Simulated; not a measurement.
# Te4Ni2V2, a composed functional: a self-consistent calculation at fixed positions

Program: an electronic-structure code (development build), plane waves with its own PAW datasets. The cell is a known structure type with other elements put in, at an estimated volume. It was generated, and needn't be a real material.

## Input

Lengths are in Å, energies in eV and positions fractional. Keys for the starting density, mixing and convergence are left out.

```yaml
crystal:
  lattice:
    - [0.0, 5.850116, 0.0]
    - [5.850116, 0.0, 0.0]
    - [2.925058, 2.925058, -5.777675]
  atoms:
    - { symbol: Te, position: [0.375, 0.375, 0.75] }
    - { symbol: Te, position: [0.625, 0.125, 0.25] }
    - { symbol: Te, position: [0.875, 0.875, 0.75] }
    - { symbol: Te, position: [0.125, 0.625, 0.25] }
    - { symbol: Ni, position: [0.0, 0.0, 0.0] }
    - { symbol: Ni, position: [0.75, 0.25, 0.5] }
    - { symbol: V, position: [0.5, 0.5, 0.0] }
    - { symbol: V, position: [0.25, 0.75, 0.5] }
kpoints:
  mp_grid: { grid: [4, 4, 3], shift: [0.0, 0.0, 0.5] }
magnetization:
  spin_polarized: false
scf:
  occupations: { method: fermi_dirac, width: 0.0421 }
  lower_state_search: "off"
hamiltonian:
  pseudopotentials: { kind: paw }
  xc:
    exchange: { pbe: { weight: 1.0, kappa: 0.847, mu: 0.1753 } }
    correlation: lda
basis:
  ecutwfc: 420
```

## Result

- Free energy: -45550.4173 eV per cell, -5693.8022 eV per atom (its zero depends on the PAW datasets)
- Energy extrapolated to zero smearing: -45550.3822 eV per cell
- Valence electrons: 126
- k-points at the start of the run: 17
- Spin: not polarised

Electrons near each atom are the smooth valence density's integral over a sphere (radii in Å: Te 1.40, Ni 1.38, V 1.40). The spheres may overlap, only waves up to 11 Å⁻¹ are summed, and the values aren't ionic charges.

| Atom | Electrons |
|---|---|
| Te 1 | 14.39 |
| Te 2 | 14.39 |
| Te 3 | 14.39 |
| Te 4 | 14.39 |
| Ni 5 | 17.65 |
| Ni 6 | 17.65 |
| V 7 | 12.30 |
| V 8 | 12.30 |

Long-wave Fourier components of the smooth valence density, as its integral over the cell times exp(-iG·r), in electrons:

| h k l | d, Å | Re | Im |
|---|---|---|---|
| 0 1 0 | 5.219 | 5.30 | -5.30 |
| 1 0 0 | 5.219 | 5.30 | 5.30 |
| 0 1 1 | 5.219 | 5.30 | 5.30 |
| 1 0 1 | 5.219 | 5.30 | -5.30 |
| 1 1 0 | 3.364 | 46.7 | 41.3 |
| 1 -1 1 | 3.364 | 46.7 | 41.3 |
| 1 -1 -1 | 3.364 | 46.7 | -41.3 |
| 1 1 2 | 3.364 | 46.7 | -41.3 |
| 0 1 2 | 3.217 | 5.33 | -5.33 |
| 0 1 -1 | 3.217 | 5.34 | 5.33 |
| 1 0 2 | 3.217 | 5.33 | 5.33 |
| 1 0 -1 | 3.217 | 5.33 | -5.34 |
| 0 2 1 | 2.925 | 6.59 | 0.00 |
| 2 0 1 | 2.925 | 6.59 | 0.00 |

This state isn't known to be the ground state.
